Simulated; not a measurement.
# CsCdN3O6, a composed functional: a self-consistent calculation at fixed positions

Program: an electronic-structure code (development build), plane waves with its own PAW datasets. The cell matches entry 1010354 of the Crystallography Open Database, at 0.998 times its volume per atom.

## Input

Lengths are in Å, energies in eV and positions fractional. Keys for the starting density, mixing and convergence are left out.

```yaml
crystal:
  lattice:
    - [5.38694211, 0.0, 0.0]
    - [0.0, 5.38694211, 0.0]
    - [0.0, 0.0, 5.38694211]
  atoms:
    - { symbol: Cs, position: [0.0, 0.0, 0.0] }
    - { symbol: Cd, position: [0.5, 0.5, 0.5] }
    - { symbol: "N", position: [0.0, 0.5, 0.5] }
    - { symbol: "N", position: [0.5, 0.0, 0.5] }
    - { symbol: "N", position: [0.5, 0.5, 0.0] }
    - { symbol: O, position: [0.0, 0.24, 0.5] }
    - { symbol: O, position: [0.0, 0.76, 0.5] }
    - { symbol: O, position: [0.5, 0.0, 0.24] }
    - { symbol: O, position: [0.5, 0.0, 0.76] }
    - { symbol: O, position: [0.24, 0.5, 0.0] }
    - { symbol: O, position: [0.76, 0.5, 0.0] }
kpoints:
  mp_grid: { grid: [4, 4, 4], shift: [0.5, 0.5, 0.5] }
magnetization:
  spin_polarized: false
scf:
  occupations: { method: fermi_dirac, width: 0.0296 }
  lower_state_search: "off"
hamiltonian:
  pseudopotentials: { kind: paw }
  xc: { exchange: { rpw86: 0.41, b88: 0.59 }, correlation: pbe }
basis:
  ecutwfc: 420
```

## Result

- Free energy: -18550.7979 eV per cell, -1686.4362 eV per atom (its zero depends on the PAW datasets)
- Energy extrapolated to zero smearing: -18550.7676 eV per cell
- Valence electrons: 80
- k-points at the start of the run: 4
- Spin: not polarised

Electrons near each atom are the smooth valence density's integral over a sphere (radii in Å: Cs 1.40, Cd 1.40, N 1.02, O 0.95). The spheres may overlap, only waves up to 11 Å⁻¹ are summed, and the values aren't ionic charges.

| Atom | Electrons |
|---|---|
| Cs 1 | 6.72 |
| Cd 2 | 18.53 |
| N 3 | 5.09 |
| N 4 | 5.09 |
| N 5 | 5.09 |
| O 6 | 5.57 |
| O 7 | 5.57 |
| O 8 | 5.57 |
| O 9 | 5.57 |
| O 10 | 5.57 |
| O 11 | 5.57 |

Long-wave Fourier components of the smooth valence density, as its integral over the cell times exp(-iG·r), in electrons:

| h k l | d, Å | Re | Im |
|---|---|---|---|
| 0 0 1 | 5.387 | -14.7 | 0.00 |
| 0 1 0 | 5.387 | -14.7 | 0.00 |
| 1 0 0 | 5.387 | -14.7 | 0.00 |
| 0 1 1 | 3.809 | 6.33 | 0.00 |
| 0 1 -1 | 3.809 | 6.33 | 0.00 |
| 1 0 1 | 3.809 | 6.33 | 0.00 |
| 1 0 -1 | 3.809 | 6.33 | 0.00 |
| 1 1 0 | 3.809 | 6.33 | 0.00 |
| 1 -1 0 | 3.809 | 6.33 | 0.00 |
| 1 1 1 | 3.110 | -2.66 | 0.00 |
| 1 1 -1 | 3.110 | -2.66 | 0.00 |
| 1 -1 1 | 3.110 | -2.66 | 0.00 |
| 1 -1 -1 | 3.110 | -2.66 | 0.00 |
| 0 0 2 | 2.693 | 31.0 | 0.00 |

This state isn't known to be the ground state.
